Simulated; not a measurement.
# Sb2Gd2, PBE: a self-consistent calculation at fixed positions

Program: an electronic-structure code (development build), plane waves with its own PAW datasets. The cell is a known structure type with other elements put in, at an estimated volume. It was generated, and needn't be a real material.

## Input

Lengths are in Å, energies in eV and positions fractional. Keys for the starting density, mixing and convergence are left out.

```yaml
crystal:
  lattice:
    - [3.19947486, 3.19947486, 0.0]
    - [3.19947486, -3.19947486, 0.0]
    - [0.0, 0.0, -5.71711454]
  atoms:
    - { symbol: Sb, position: [0.25, 0.75, 0.2345] }
    - { symbol: Sb, position: [0.75, 0.25, 0.7655] }
    - { symbol: Gd, position: [0.25, 0.25, 0.0] }
    - { symbol: Gd, position: [0.75, 0.75, 0.0] }
kpoints:
  mp_grid: { grid: [4, 4, 3], shift: [0.5, 0.5, 0.0] }
magnetization:
  spin_polarized: true
scf:
  occupations: { method: methfessel_paxton, width: 0.0134 }
hamiltonian:
  pseudopotentials: { kind: paw }
  xc: pbe
basis:
  ecutwfc: 420
```

## Result

- Free energy: -31628.9237 eV per cell, -7907.2309 eV per atom (its zero depends on the PAW datasets)
- Energy extrapolated to zero smearing: -31628.9237 eV per cell
- Valence electrons: 66
- k-points at the start of the run: 6
- Spin: collinear
- Total spin moment of the cell: about 14.3 μB

Electrons near each atom are the smooth valence density's integral over a sphere (radii in Å: Sb 1.40, Gd 1.40). The spheres may overlap, only waves up to 11 Å⁻¹ are summed, and the values aren't ionic charges. The spin moments are the program's own, from other spheres that don't overlap.

| Atom | Electrons | Spin moment, μB |
|---|---|---|
| Sb 1 | 13.69 | 0.01 |
| Sb 2 | 13.69 | 0.01 |
| Gd 3 | 16.34 | 6.89 |
| Gd 4 | 16.34 | 6.89 |

Long-wave Fourier components of the smooth valence density, as the integral over the cell of the density times exp(-iG·r), in electrons:

| h k l | d, Å | Re | Im |
|---|---|---|---|
| 0 0 1 | 5.717 | 32.6 | 0.00 |
| 0 1 1 | 3.548 | 20.3 | 0.00 |
| 0 1 -1 | 3.548 | -20.3 | 0.00 |
| 1 0 1 | 3.548 | -20.3 | 0.00 |
| 1 0 -1 | 3.548 | 20.3 | 0.00 |
| 1 1 0 | 3.200 | -3.21 | 0.00 |
| 1 -1 0 | 3.200 | 3.21 | 0.00 |
| 0 0 2 | 2.859 | 3.43 | 0.00 |
| 1 1 1 | 2.792 | -17.8 | 0.00 |
| 1 1 -1 | 2.792 | -17.8 | 0.00 |
| 1 -1 1 | 2.792 | 17.8 | 0.00 |
| 1 -1 -1 | 2.792 | 17.8 | 0.00 |
| 0 1 2 | 2.417 | 3.11 | 0.00 |
| 0 1 -2 | 2.417 | -3.11 | 0.00 |

This state isn't known to be the ground state.
